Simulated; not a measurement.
# Cu4BiYb, PBE: a self-consistent calculation at fixed positions

Program: an electronic-structure code (development build), plane waves with its own PAW datasets. The cell is a known structure type with other elements put in, then strained and with its atoms displaced. It was generated, and needn't be a real material.

## Input

Lengths are in Å, energies in eV and positions fractional. Keys for the starting density, mixing and convergence are left out.

```yaml
crystal:
  lattice:
    - [-0.002476, 3.574712, 3.570844]
    - [3.572393, -0.001009, 3.569378]
    - [3.577083, 3.577936, -0.0057]
  atoms:
    - { symbol: Cu, position: [0.616539, 0.620783, 0.619862] }
    - { symbol: Cu, position: [0.149826, 0.586805, 0.629207] }
    - { symbol: Cu, position: [0.660982, 0.648082, 0.129092] }
    - { symbol: Cu, position: [0.646093, 0.078443, 0.613254] }
    - { symbol: Bi, position: [0.021725, 0.001349, 0.976485] }
    - { symbol: Yb, position: [0.229458, 0.307045, 0.246141] }
kpoints:
  mp_grid: { grid: [4, 4, 4], shift: [0.5, 0.0, 0.5] }
magnetization:
  spin_polarized: false
scf:
  occupations: { method: fermi_dirac }
  lower_state_search: "off"
hamiltonian:
  pseudopotentials: { kind: paw }
  xc: pbe
basis:
  ecutwfc: 420
```

## Result

- Free energy: -52692.0815 eV per cell, -8782.0136 eV per atom (its zero depends on the PAW datasets)
- Energy extrapolated to zero smearing: -52692.0227 eV per cell
- Valence electrons: 115
- k-points at the start of the run: 32
- Spin: not polarised

Electrons near each atom are the smooth valence density's integral over a sphere (radii in Å: Cu 1.40, Bi 1.40, Yb 1.40). The spheres may overlap, only waves up to 11 Å⁻¹ are summed, and the values aren't ionic charges.

| Atom | Electrons |
|---|---|
| Cu 1 | 18.84 |
| Cu 2 | 18.86 |
| Cu 3 | 18.84 |
| Cu 4 | 18.78 |
| Bi 5 | 13.04 |
| Yb 6 | 22.30 |

Long-wave Fourier components of the smooth valence density, as its integral over the cell times exp(-iG·r), in electrons:

| h k l | d, Å | Re | Im |
|---|---|---|---|
| 0 0 1 | 4.134 | -13.6 | 4.20 |
| 1 0 0 | 4.129 | -8.37 | 4.11 |
| 0 1 0 | 4.126 | -17.6 | 7.06 |
| 1 1 1 | 4.125 | -10.1 | -0.72 |
| 1 0 1 | 3.577 | -1.32 | -3.35 |
| 0 1 1 | 3.576 | -6.49 | 6.37 |
| 1 1 0 | 3.573 | -16.6 | 3.63 |
| 1 0 -1 | 2.530 | 20.9 | 1.67 |
| 1 1 2 | 2.530 | 21.5 | 6.33 |
| 0 1 -1 | 2.529 | 19.9 | -4.35 |
| 1 -1 0 | 2.528 | 21.5 | 16.0 |
| 2 1 1 | 2.526 | 18.7 | -9.29 |
| 1 2 1 | 2.525 | 18.3 | -19.4 |
| 1 0 2 | 2.158 | 18.9 | 30.7 |

This state isn't known to be the ground state.
